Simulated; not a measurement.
# Bi2O4Cl2Sr2, a composed functional: a self-consistent calculation at fixed positions

Program: an electronic-structure code (development build), plane waves with its own PAW datasets. The cell is a known structure type with other elements put in, at an estimated volume. It was generated, and needn't be a real material.

## Input

Lengths are in Å, energies in eV and positions fractional. Keys for the starting density, mixing and convergence are left out.

```yaml
crystal:
  lattice:
    - [5.654134, 0.0, 0.0]
    - [2.827067, -6.286151, 0.0]
    - [0.0, 0.0, -5.534926]
  atoms:
    - { symbol: Bi, position: [0.0796, 0.8408, 0.75] }
    - { symbol: Bi, position: [0.9204, 0.1592, 0.25] }
    - { symbol: O, position: [0.247, 0.0, 0.0] }
    - { symbol: O, position: [0.753, 0.0, 0.5] }
    - { symbol: O, position: [0.753, 0.0, 0.0] }
    - { symbol: O, position: [0.247, 0.0, 0.5] }
    - { symbol: Cl, position: [0.7456, 0.5088, 0.75] }
    - { symbol: Cl, position: [0.2544, 0.4912, 0.25] }
    - { symbol: Sr, position: [0.3943, 0.2114, 0.75] }
    - { symbol: Sr, position: [0.6057, 0.7886, 0.25] }
kpoints:
  mp_grid: { grid: [2, 2, 2], shift: [0, 0, 0] }
magnetization:
  spin_polarized: false
scf:
  occupations: { method: fermi_dirac, width: 0.127 }
hamiltonian:
  pseudopotentials: { kind: paw }
  xc:
    exchange: pbe
    correlation: pbe
    exx: { coeff: 0.203, omega: 0.276 }
basis:
  ecutwfc: 420
```

## Result

The hybrid ran on the mesh above. Its free energy and density were then corrected to a 4×3×3 mesh, by adding the change that a PBE run showed between the two meshes.

- Free energy: -36330.5701 eV per cell, -3633.0570 eV per atom (its zero depends on the PAW datasets)
- Valence electrons: 88
- k-points at the start of the run: 6
- Spin: not polarised

Electrons near each atom are the smooth valence density's integral over a sphere (radii in Å: Bi 1.40, O 0.95, Cl 1.28, Sr 1.40). The spheres may overlap, only waves up to 11 Å⁻¹ are summed, and the values aren't ionic charges.

| Atom | Electrons |
|---|---|
| Bi 1 | 12.80 |
| Bi 2 | 12.80 |
| O 3 | 5.73 |
| O 4 | 5.73 |
| O 5 | 5.73 |
| O 6 | 5.73 |
| Cl 7 | 6.22 |
| Cl 8 | 6.22 |
| Sr 9 | 8.14 |
| Sr 10 | 8.14 |

Long-wave Fourier components of the smooth valence density, as its integral over the cell times exp(-iG·r), in electrons:

| h k l | d, Å | Re | Im |
|---|---|---|---|
| 0 1 0 | 6.286 | 28.2 | 0.00 |
| 1 0 0 | 5.157 | 8.81 | 0.00 |
| 1 1 0 | 5.157 | 8.81 | 0.00 |
| 0 1 1 | 4.154 | -5.52 | 0.00 |
| 0 1 -1 | 4.154 | 5.52 | 0.00 |
| 1 0 1 | 3.773 | 7.24 | 0.00 |
| 1 0 -1 | 3.773 | -7.24 | 0.00 |
| 1 1 1 | 3.773 | -7.24 | 0.00 |
| 1 1 -1 | 3.773 | 7.24 | 0.00 |
| 1 2 0 | 3.367 | 6.34 | 0.00 |
| 1 -1 0 | 3.367 | 6.34 | 0.00 |
| 0 2 0 | 3.143 | 10.6 | 0.00 |
| 1 2 1 | 2.876 | -29.8 | 0.00 |
| 1 2 -1 | 2.876 | 29.8 | 0.00 |

This state isn't known to be the ground state.
